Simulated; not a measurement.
# IYbBi2O4, PBEsol +U: a self-consistent calculation at fixed positions

Program: an electronic-structure code (development build), plane waves with its own PAW datasets. The cell matches entry 1526555 of the Crystallography Open Database, at 1.001 times its volume per atom.

## Input

Lengths are in Å, energies in eV and positions fractional. Keys for the starting density, mixing and convergence are left out.

```yaml
crystal:
  lattice:
    - [3.87595408, 0.0, 0.0]
    - [0.0, 3.87595408, 0.0]
    - [0.0, 0.0, 9.55035086]
  atoms:
    - { symbol: I, position: [0.0, 0.0, 0.5] }
    - { symbol: Yb, position: [0.0, 0.0, 0.0] }
    - { symbol: Bi, position: [0.5, 0.5, 0.7429] }
    - { symbol: Bi, position: [0.5, 0.5, 0.2571] }
    - { symbol: O, position: [0.5, 0.0, 0.862] }
    - { symbol: O, position: [0.0, 0.5, 0.862] }
    - { symbol: O, position: [0.5, 0.0, 0.138] }
    - { symbol: O, position: [0.0, 0.5, 0.138] }
kpoints:
  mp_grid: { grid: [5, 5, 2], shift: [0.0, 0.0, 0.0] }
magnetization:
  spin_polarized: false
scf:
  occupations: { method: fermi_dirac }
hamiltonian:
  pseudopotentials: { kind: paw }
  xc: pbesol
  hubbard:
    projectors: all-electron-ortho-atomic
    sites: [{ species: Yb, l: f, u_eff: 5.04 }]
basis:
  ecutwfc: 420
```

## Result

- Free energy: -47838.8586 eV per cell, -5979.8573 eV per atom (its zero depends on the PAW datasets)
- Energy extrapolated to zero smearing: -47838.7875 eV per cell
- Valence electrons: 95
- k-points at the start of the run: 12
- Spin: not polarised

Electrons near each atom are the smooth valence density's integral over a sphere (radii in Å: I 1.40, Yb 1.40, Bi 1.40, O 0.95). The spheres may overlap, only waves up to 11 Å⁻¹ are summed, and the values aren't ionic charges.

| Atom | Electrons |
|---|---|
| I 1 | 15.10 |
| Yb 2 | 22.17 |
| Bi 3 | 12.73 |
| Bi 4 | 12.73 |
| O 5 | 5.65 |
| O 6 | 5.65 |
| O 7 | 5.65 |
| O 8 | 5.65 |

Eigenvalues of the Hubbard occupation matrices (for one spin):

- Yb 2 4f: 0.70 1.00 1.00 1.00 1.00 1.00 1.00

Long-wave Fourier components of the smooth valence density, as its integral over the cell times exp(-iG·r), in electrons:

| h k l | d, Å | Re | Im |
|---|---|---|---|
| 0 0 1 | 9.550 | 20.8 | 0.00 |
| 0 0 2 | 4.775 | 8.00 | 0.00 |
| 0 1 0 | 3.876 | 11.4 | 0.00 |
| 1 0 0 | 3.876 | 11.4 | 0.00 |
| 0 1 1 | 3.591 | 7.38 | 0.00 |
| 0 1 -1 | 3.591 | 7.38 | 0.00 |
| 1 0 1 | 3.591 | 7.38 | 0.00 |
| 1 0 -1 | 3.591 | 7.38 | 0.00 |
| 0 0 3 | 3.183 | -7.38 | 0.00 |
| 0 1 2 | 3.009 | 42.3 | 0.00 |
| 0 1 -2 | 3.009 | 42.3 | 0.00 |
| 1 0 2 | 3.009 | 42.3 | 0.00 |
| 1 0 -2 | 3.009 | 42.3 | 0.00 |
| 1 1 0 | 2.741 | 22.1 | 0.00 |

This state isn't known to be the ground state.
